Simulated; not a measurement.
# W2Li2Sb2, r2SCAN: a self-consistent calculation at fixed positions

Program: an electronic-structure code (development build), plane waves with its own PAW datasets. The cell is a known structure type with other elements put in, at an estimated volume. It was generated, and needn't be a real material.

## Input

Lengths are in Å, energies in eV and positions fractional. Keys for the starting density, mixing and convergence are left out.

```yaml
crystal:
  lattice:
    - [4.35506147, 0.0, 0.0]
    - [-2.17753073, 3.77159388, 0.0]
    - [0.0, 0.0, 7.06518053]
  atoms:
    - { symbol: W, position: [0.3333, 0.6667, 0.0] }
    - { symbol: W, position: [0.6666, 0.3333, 0.5] }
    - { symbol: Li, position: [0.0, 0.0, 0.159] }
    - { symbol: Li, position: [0.0, 0.0, 0.659] }
    - { symbol: Sb, position: [0.3333, 0.6667, 0.391] }
    - { symbol: Sb, position: [0.6666, 0.3333, 0.891] }
kpoints:
  mp_grid: { grid: [5, 5, 3], shift: [0.0, 0.0, 0.5] }
magnetization:
  spin_polarized: false
scf:
  occupations: { method: fermi_dirac }
  lower_state_search: "off"
hamiltonian:
  pseudopotentials: { kind: paw }
  xc: r2scan
basis:
  ecutwfc: 500
```

## Result

- Free energy: -34198.1935 eV per cell, -5699.6989 eV per atom (its zero depends on the PAW datasets)
- Energy extrapolated to zero smearing: -34198.0794 eV per cell
- Valence electrons: 64
- k-points at the start of the run: 24
- Spin: not polarised

Electrons near each atom are the smooth valence density's integral over a sphere (radii in Å: W 1.40, Li 1.40, Sb 1.40). The spheres may overlap, only waves up to 11 Å⁻¹ are summed, and the values aren't ionic charges.

| Atom | Electrons |
|---|---|
| W 1 | 12.49 |
| W 2 | 12.49 |
| Li 3 | 2.82 |
| Li 4 | 2.82 |
| Sb 5 | 13.47 |
| Sb 6 | 13.47 |

Long-wave Fourier components of the smooth valence density, as its integral over the cell times exp(-iG·r), in electrons:

| h k l | d, Å | Re | Im |
|---|---|---|---|
| 0 1 0 | 3.772 | -15.5 | 0.00 |
| 1 0 0 | 3.772 | -15.5 | -0.01 |
| 1 -1 0 | 3.772 | -15.5 | -0.01 |
| 0 0 2 | 3.533 | 19.8 | 15.9 |
| 0 1 1 | 3.327 | 10.6 | 1.27 |
| 0 1 -1 | 3.327 | -10.6 | 1.27 |
| 1 0 1 | 3.327 | -10.6 | -1.27 |
| 1 0 -1 | 3.327 | 10.6 | -1.26 |
| 1 -1 1 | 3.327 | 10.6 | 1.27 |
| 1 -1 -1 | 3.327 | -10.6 | 1.26 |
| 0 1 2 | 2.578 | -8.98 | -10.6 |
| 0 1 -2 | 2.578 | -8.98 | 10.6 |
| 1 0 2 | 2.578 | -8.98 | -10.6 |
| 1 0 -2 | 2.578 | -8.99 | 10.6 |

This state isn't known to be the ground state.
